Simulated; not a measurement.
# Tl4Cl4, PBE: a self-consistent calculation at fixed positions

Program: an electronic-structure code (development build), plane waves with its own PAW datasets. The cell is a slab in vacuum. It was generated, and needn't be a real material.

## Input

Lengths are in Å, energies in eV and positions fractional. Keys for the starting density, mixing and convergence are left out.

```yaml
crystal:
  lattice:
    - [5.25506, 0.0, 0.0]
    - [-0.005201, 3.741324, 0.0]
    - [0.0, 0.0, 24.94685642]
  atoms:
    - { symbol: Tl, position: [0.249339, 0.011851, 0.34072429] }
    - { symbol: Tl, position: [0.744399, 0.00162, 0.44742064] }
    - { symbol: Tl, position: [0.235161, 0.029712, 0.55159676] }
    - { symbol: Tl, position: [0.73985, 0.988535, 0.65927571] }
    - { symbol: Cl, position: [0.740882, 0.520863, 0.34329902] }
    - { symbol: Cl, position: [0.238077, 0.513367, 0.44849044] }
    - { symbol: Cl, position: [0.725976, 0.507783, 0.54916792] }
    - { symbol: Cl, position: [0.220301, 0.494715, 0.65615267] }
kpoints:
  mp_grid: { grid: [4, 5, 1], shift: [0.5, 0.5, 0.0] }
magnetization:
  spin_polarized: false
scf:
  occupations: { method: cold, width: 0.041 }
  lower_state_search: "off"
hamiltonian:
  pseudopotentials: { kind: paw }
  xc: pbe
efield:
  axis: 3
  dipole_correction: true
basis:
  ecutwfc: 420
```

## Result

- Free energy: -50101.9057 eV per cell, -6262.7382 eV per atom (its zero depends on the PAW datasets)
- Energy extrapolated to zero smearing: -50101.9057 eV per cell
- Valence electrons: 80
- k-points at the start of the run: 10
- Spin: not polarised

Electrons near each atom are the smooth valence density's integral over a sphere (radii in Å: Tl 1.40, Cl 1.28). The spheres may overlap, only waves up to 11 Å⁻¹ are summed, and the values aren't ionic charges.

| Atom | Electrons |
|---|---|
| Tl 1 | 11.11 |
| Tl 2 | 11.16 |
| Tl 3 | 11.15 |
| Tl 4 | 11.11 |
| Cl 5 | 6.17 |
| Cl 6 | 6.18 |
| Cl 7 | 6.18 |
| Cl 8 | 6.17 |

Long-wave Fourier components of the smooth valence density, as its integral over the cell times exp(-iG·r), in electrons:

| h k l | d, Å | Re | Im |
|---|---|---|---|
| 0 0 1 | 24.947 | -59.1 | -0.19 |
| 0 0 2 | 12.473 | 15.0 | 0.27 |
| 0 0 3 | 8.316 | 15.4 | -0.22 |
| 0 0 4 | 6.237 | -13.5 | 0.12 |
| 1 0 0 | 5.255 | 0.29 | 0.06 |
| 1 0 1 | 5.142 | -4.71 | 0.57 |
| 1 0 -1 | 5.142 | 4.24 | -0.61 |
| 0 0 5 | 4.989 | -6.60 | 0.01 |
| 1 0 2 | 4.843 | 2.26 | -0.71 |
| 1 0 -2 | 4.843 | -2.09 | 0.63 |
| 1 0 3 | 4.442 | 6.54 | 0.25 |
| 1 0 -3 | 4.442 | -6.46 | -0.18 |
| 0 0 6 | 4.158 | 16.5 | -0.17 |
| 1 0 4 | 4.019 | -14.4 | 0.38 |

This state isn't known to be the ground state.
